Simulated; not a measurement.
# Pb3O8V2, LDA: a self-consistent calculation at fixed positions

Program: an electronic-structure code (development build), plane waves with its own PAW datasets. The cell matches entry 1534194 of the Crystallography Open Database, at 1.000 times its volume per atom.

## Input

Lengths are in Å, energies in eV and positions fractional. Keys for the starting density, mixing and convergence are left out.

```yaml
crystal:
  lattice:
    - [7.65, 0.0, 0.0]
    - [5.31125, 5.50573, 0.0]
    - [5.31125, 2.25613, 5.02224]
  atoms:
    - { symbol: Pb, position: [0.0, 0.0, 0.0] }
    - { symbol: O, position: [0.335, 0.335, 0.335] }
    - { symbol: O, position: [0.665, 0.665, 0.665] }
    - { symbol: O, position: [0.282, 0.282, 0.75] }
    - { symbol: O, position: [0.75, 0.282, 0.282] }
    - { symbol: O, position: [0.282, 0.75, 0.282] }
    - { symbol: O, position: [0.718, 0.718, 0.25] }
    - { symbol: O, position: [0.718, 0.25, 0.718] }
    - { symbol: O, position: [0.25, 0.718, 0.718] }
    - { symbol: Pb, position: [0.208, 0.208, 0.208] }
    - { symbol: Pb, position: [0.792, 0.792, 0.792] }
    - { symbol: V, position: [0.412, 0.412, 0.412] }
    - { symbol: V, position: [0.588, 0.588, 0.588] }
kpoints:
  mp_grid: { grid: [4, 4, 4], shift: [0.0, 0.0, 0.0] }
magnetization:
  spin_polarized: false
scf:
  occupations: { method: gaussian, width: 0.0514 }
  lower_state_search: "off"
hamiltonian:
  pseudopotentials: { kind: paw }
  xc: lda
basis:
  ecutwfc: 420
```

## Result

- Free energy: -44971.8307 eV per cell, -3459.3716 eV per atom (its zero depends on the PAW datasets)
- Energy extrapolated to zero smearing: -44971.8307 eV per cell
- Valence electrons: 116
- k-points at the start of the run: 13
- Spin: not polarised

Electrons near each atom are the smooth valence density's integral over a sphere (radii in Å: Pb 1.40, O 0.95, V 1.40). The spheres may overlap, only waves up to 11 Å⁻¹ are summed, and the values aren't ionic charges.

| Atom | Electrons |
|---|---|
| Pb 1 | 11.63 |
| O 2 | 5.77 |
| O 3 | 5.77 |
| O 4 | 5.64 |
| O 5 | 5.64 |
| O 6 | 5.64 |
| O 7 | 5.64 |
| O 8 | 5.64 |
| O 9 | 5.64 |
| Pb 10 | 11.65 |
| Pb 11 | 11.65 |
| V 12 | 15.56 |
| V 13 | 15.56 |

Long-wave Fourier components of the smooth valence density, as its integral over the cell times exp(-iG·r), in electrons:

| h k l | d, Å | Re | Im |
|---|---|---|---|
| 1 1 1 | 6.826 | -5.09 | 0.00 |
| 0 0 1 | 5.022 | -11.9 | 0.00 |
| 1 0 0 | 5.022 | -11.9 | 0.00 |
| 0 1 0 | 5.022 | -11.9 | 0.00 |
| 0 1 1 | 4.622 | 7.86 | 0.00 |
| 1 0 1 | 4.622 | 7.86 | 0.00 |
| 1 1 0 | 4.622 | 7.86 | 0.00 |
| 1 1 2 | 3.641 | -6.30 | 0.00 |
| 1 2 1 | 3.641 | -6.30 | 0.00 |
| 2 1 1 | 3.641 | -6.30 | 0.00 |
| 2 2 2 | 3.413 | -19.5 | 0.00 |
| 1 2 2 | 3.213 | 31.0 | 0.00 |
| 2 1 2 | 3.213 | 31.0 | 0.00 |
| 2 2 1 | 3.213 | 31.0 | 0.00 |

This state isn't known to be the ground state.
